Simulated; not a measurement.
# S8Hg2Sn2Ag4, r2SCAN: a self-consistent calculation at fixed positions

Program: an electronic-structure code (development build), plane waves with its own PAW datasets. The cell is a known structure type with other elements put in, at an estimated volume. It was generated, and needn't be a real material.

## Input

Lengths are in Å, energies in eV and positions fractional. Keys for the starting density, mixing and convergence are left out.

```yaml
crystal:
  lattice:
    - [8.278987, 0.0, 0.0]
    - [0.0, 7.182102, 0.0]
    - [0.0, 0.0, 6.839729]
  atoms:
    - { symbol: S, position: [0.0, 0.637, 0.148] }
    - { symbol: S, position: [0.5, 0.363, 0.648] }
    - { symbol: Hg, position: [0.0, 0.6398, 0.53] }
    - { symbol: Hg, position: [0.5, 0.3602, 0.03] }
    - { symbol: S, position: [0.256, 0.178, 0.13] }
    - { symbol: S, position: [0.244, 0.822, 0.63] }
    - { symbol: S, position: [0.744, 0.178, 0.13] }
    - { symbol: S, position: [0.756, 0.822, 0.63] }
    - { symbol: Sn, position: [0.0, 0.339, 0.03] }
    - { symbol: Sn, position: [0.5, 0.661, 0.53] }
    - { symbol: Ag, position: [0.2505, 0.1579, 0.502] }
    - { symbol: Ag, position: [0.2495, 0.8421, 0.002] }
    - { symbol: Ag, position: [0.7495, 0.1579, 0.502] }
    - { symbol: Ag, position: [0.7505, 0.8421, 0.002] }
    - { symbol: S, position: [0.0, 0.32, 0.663] }
    - { symbol: S, position: [0.5, 0.68, 0.163] }
kpoints:
  mp_grid: { grid: [2, 3, 3], shift: [0.0, 0.0, 0.5] }
magnetization:
  spin_polarized: false
scf:
  occupations: { method: fermi_dirac }
  lower_state_search: "off"
hamiltonian:
  pseudopotentials: { kind: paw }
  xc: r2scan
basis:
  ecutwfc: 500
```

## Result

- Free energy: -77399.4108 eV per cell, -4837.4632 eV per atom (its zero depends on the PAW datasets)
- Energy extrapolated to zero smearing: -77399.4081 eV per cell
- Valence electrons: 192
- k-points at the start of the run: 8
- Spin: not polarised

Electrons near each atom are the smooth valence density's integral over a sphere (radii in Å: S 1.32, Hg 1.40, Sn 1.40, Ag 1.40). The spheres may overlap, only waves up to 11 Å⁻¹ are summed, and the values aren't ionic charges.

| Atom | Electrons |
|---|---|
| S 1 | 5.39 |
| S 2 | 5.39 |
| Hg 3 | 18.63 |
| Hg 4 | 18.63 |
| S 5 | 5.35 |
| S 6 | 5.35 |
| S 7 | 5.35 |
| S 8 | 5.35 |
| Sn 9 | 12.28 |
| Sn 10 | 12.28 |
| Ag 11 | 17.99 |
| Ag 12 | 17.99 |
| Ag 13 | 17.99 |
| Ag 14 | 17.99 |
| S 15 | 5.34 |
| S 16 | 5.34 |

Long-wave Fourier components of the smooth valence density, as its integral over the cell times exp(-iG·r), in electrons:

| h k l | d, Å | Re | Im |
|---|---|---|---|
| 0 1 0 | 7.182 | -0.12 | 0.00 |
| 1 1 0 | 5.425 | 0.00 | 6.38 |
| 1 -1 0 | 5.425 | 0.00 | -6.38 |
| 1 0 1 | 5.273 | -10.6 | 3.13 |
| 1 0 -1 | 5.273 | -10.6 | -3.13 |
| 0 1 1 | 4.953 | -6.81 | 8.17 |
| 0 1 -1 | 4.953 | 6.81 | 8.17 |
| 1 1 1 | 4.250 | 7.38 | -0.23 |
| 1 1 -1 | 4.250 | 7.38 | 0.23 |
| 1 -1 1 | 4.250 | 7.38 | -0.23 |
| 1 -1 -1 | 4.250 | 7.38 | 0.23 |
| 2 0 0 | 4.139 | -10.1 | 0.00 |
| 0 2 0 | 3.591 | -49.7 | 0.00 |
| 2 1 0 | 3.586 | -72.1 | 0.00 |

This state isn't known to be the ground state.
